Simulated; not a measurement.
# Sn2Mg4, PBE: a self-consistent calculation at fixed positions

Program: an electronic-structure code (development build), plane waves with its own PAW datasets. The cell is strained, with displaced atoms. It was generated, and needn't be a real material.

## Input

Lengths are in Å, energies in eV and positions fractional. Keys for the starting density, mixing and convergence are left out.

```yaml
crystal:
  lattice:
    - [-0.001693, 3.421894, 3.412737]
    - [3.417235, -0.001874, 3.412918]
    - [3.420945, 3.425784, -0.005583]
  atoms:
    - { symbol: Sn, position: [0.013601, 0.951834, 0.050698] }
    - { symbol: Sn, position: [0.226011, 0.205257, 0.278181] }
    - { symbol: Mg, position: [0.643452, 0.627368, 0.58505] }
    - { symbol: Mg, position: [0.129097, 0.598331, 0.610492] }
    - { symbol: Mg, position: [0.617646, 0.636488, 0.135726] }
    - { symbol: Mg, position: [0.623588, 0.11038, 0.623916] }
kpoints:
  mp_grid: { grid: [5, 5, 5], shift: [0.5, 0.0, 0.0] }
magnetization:
  spin_polarized: false
scf:
  occupations: { method: fermi_dirac, width: 0.021 }
  lower_state_search: "off"
hamiltonian:
  pseudopotentials: { kind: paw }
  xc: pbe
basis:
  ecutwfc: 420
```

## Result

- Free energy: -19732.7808 eV per cell, -3288.7968 eV per atom (its zero depends on the PAW datasets)
- Energy extrapolated to zero smearing: -19732.7791 eV per cell
- Valence electrons: 68
- k-points at the start of the run: 63
- Spin: not polarised

Electrons near each atom are the smooth valence density's integral over a sphere (radii in Å: Sn 1.40, Mg 1.40). The spheres may overlap, only waves up to 11 Å⁻¹ are summed, and the values aren't ionic charges.

| Atom | Electrons |
|---|---|
| Sn 1 | 12.84 |
| Sn 2 | 12.83 |
| Mg 3 | 9.97 |
| Mg 4 | 9.96 |
| Mg 5 | 9.96 |
| Mg 6 | 9.91 |

Long-wave Fourier components of the smooth valence density, as its integral over the cell times exp(-iG·r), in electrons:

| h k l | d, Å | Re | Im |
|---|---|---|---|
| 0 0 1 | 3.954 | -5.80 | -4.19 |
| 0 1 0 | 3.949 | 1.11 | 4.74 |
| 1 0 0 | 3.948 | 0.36 | 0.77 |
| 1 1 1 | 3.946 | -3.05 | -3.23 |
| 1 0 1 | 3.425 | 0.07 | -3.29 |
| 0 1 1 | 3.420 | 4.08 | -0.73 |
| 1 1 0 | 3.416 | -2.39 | -1.89 |
| 1 1 2 | 2.421 | 12.9 | -0.70 |
| 0 1 -1 | 2.421 | 11.2 | 5.07 |
| 1 -1 0 | 2.419 | 12.8 | -1.50 |
| 1 0 -1 | 2.419 | 12.4 | 1.38 |
| 2 1 1 | 2.416 | 12.7 | 0.49 |
| 1 2 1 | 2.415 | 11.8 | 4.21 |
| 1 0 2 | 2.066 | 12.4 | 10.3 |

This state isn't known to be the ground state.
